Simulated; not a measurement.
# Er2O2Cl2, r2SCAN with spin-orbit coupling: a self-consistent calculation at fixed positions

Program: an electronic-structure code (development build), plane waves with its own PAW datasets. The cell is a known structure type with other elements put in, then strained and with its atoms displaced. It was generated, and needn't be a real material.

## Input

Lengths are in Å, energies in eV and positions fractional. Keys for the starting density, mixing and convergence are left out.

```yaml
crystal:
  lattice:
    - [4.150963, -0.004101, 0.006357]
    - [-0.004101, 4.176645, 0.004282]
    - [0.010762, 0.007249, 7.032087]
  atoms:
    - { symbol: Er, position: [0.023495, 0.520748, 0.147183], spin: 3, spin_axis: [0.00153, 0.00103, 1.0] }
    - { symbol: Er, position: [0.522438, 0.032367, 0.821926], spin: 3, spin_axis: [0.00153, 0.00103, 1.0] }
    - { symbol: O, position: [0.016434, 0.960393, 0.042838] }
    - { symbol: O, position: [0.463514, 0.45939, 0.004004] }
    - { symbol: Cl, position: [0.06416, 0.55265, 0.636499] }
    - { symbol: Cl, position: [0.487978, 0.928372, 0.353483] }
kpoints:
  mp_grid: { grid: [4, 4, 3], shift: [0.0, 0.5, 0.0] }
magnetization:
  noncollinear: true
  spin_orbit: true
scf:
  occupations: { method: fermi_dirac, width: 0.1297 }
hamiltonian:
  pseudopotentials: { kind: paw_fr }
  xc: r2scan
basis:
  ecutwfc: 500
```

## Result

- Free energy: -27471.0790 eV per cell, -4578.5132 eV per atom (its zero depends on the PAW datasets)
- Energy extrapolated to zero smearing: -27471.0687 eV per cell
- Valence electrons: 70
- k-points at the start of the run: 48
- Spin: spinor wavefunctions
- Total spin moment of the cell: about (0.0, 0.0, 5.9) μB

Electrons near each atom are the smooth valence density's integral over a sphere (radii in Å: Er 1.40, O 0.95, Cl 1.28). The spheres may overlap, only waves up to 11 Å⁻¹ are summed, and the values aren't ionic charges. The spin moments are the program's own, under a smooth weight round each atom that overlaps its neighbours', so an atom can show some of a neighbour's spin and they needn't add up to the total.

| Atom | Electrons | Spin moment (x, y, z), μB |
|---|---|---|
| Er 1 | 20.01 | 0.00, 0.00, 2.85 |
| Er 2 | 19.56 | 0.00, 0.00, 2.81 |
| O 3 | 5.73 | 0.00, 0.00, 0.13 |
| O 4 | 5.72 | 0.00, 0.00, 0.11 |
| Cl 5 | 6.20 | 0.00, 0.00, 0.00 |
| Cl 6 | 6.23 | 0.00, 0.00, 0.01 |

Long-wave Fourier components of the smooth valence density, as the integral over the cell of the density times exp(-iG·r), in electrons:

| h k l | d, Å | Re | Im |
|---|---|---|---|
| 0 0 1 | 7.032 | 24.2 | -0.08 |
| 0 1 0 | 4.177 | -0.45 | 2.59 |
| 1 0 0 | 4.151 | -0.28 | -4.24 |
| 0 1 1 | 3.594 | 2.65 | 16.6 |
| 0 1 -1 | 3.588 | -7.83 | -21.3 |
| 1 0 1 | 3.579 | -0.36 | -22.0 |
| 1 0 -1 | 3.570 | 5.54 | 20.5 |
| 0 0 2 | 3.516 | -6.36 | -5.69 |
| 1 -1 0 | 2.947 | -26.1 | -0.81 |
| 1 1 0 | 2.941 | -24.0 | 12.0 |
| 1 -1 1 | 2.719 | -0.89 | -5.13 |
| 1 -1 -1 | 2.717 | -3.40 | -0.05 |
| 1 1 1 | 2.717 | -6.05 | 4.56 |
| 1 1 -1 | 2.710 | 1.24 | 8.33 |

This state isn't known to be the ground state. An open f shell has many self-consistent states, and a run often ends in a higher one.
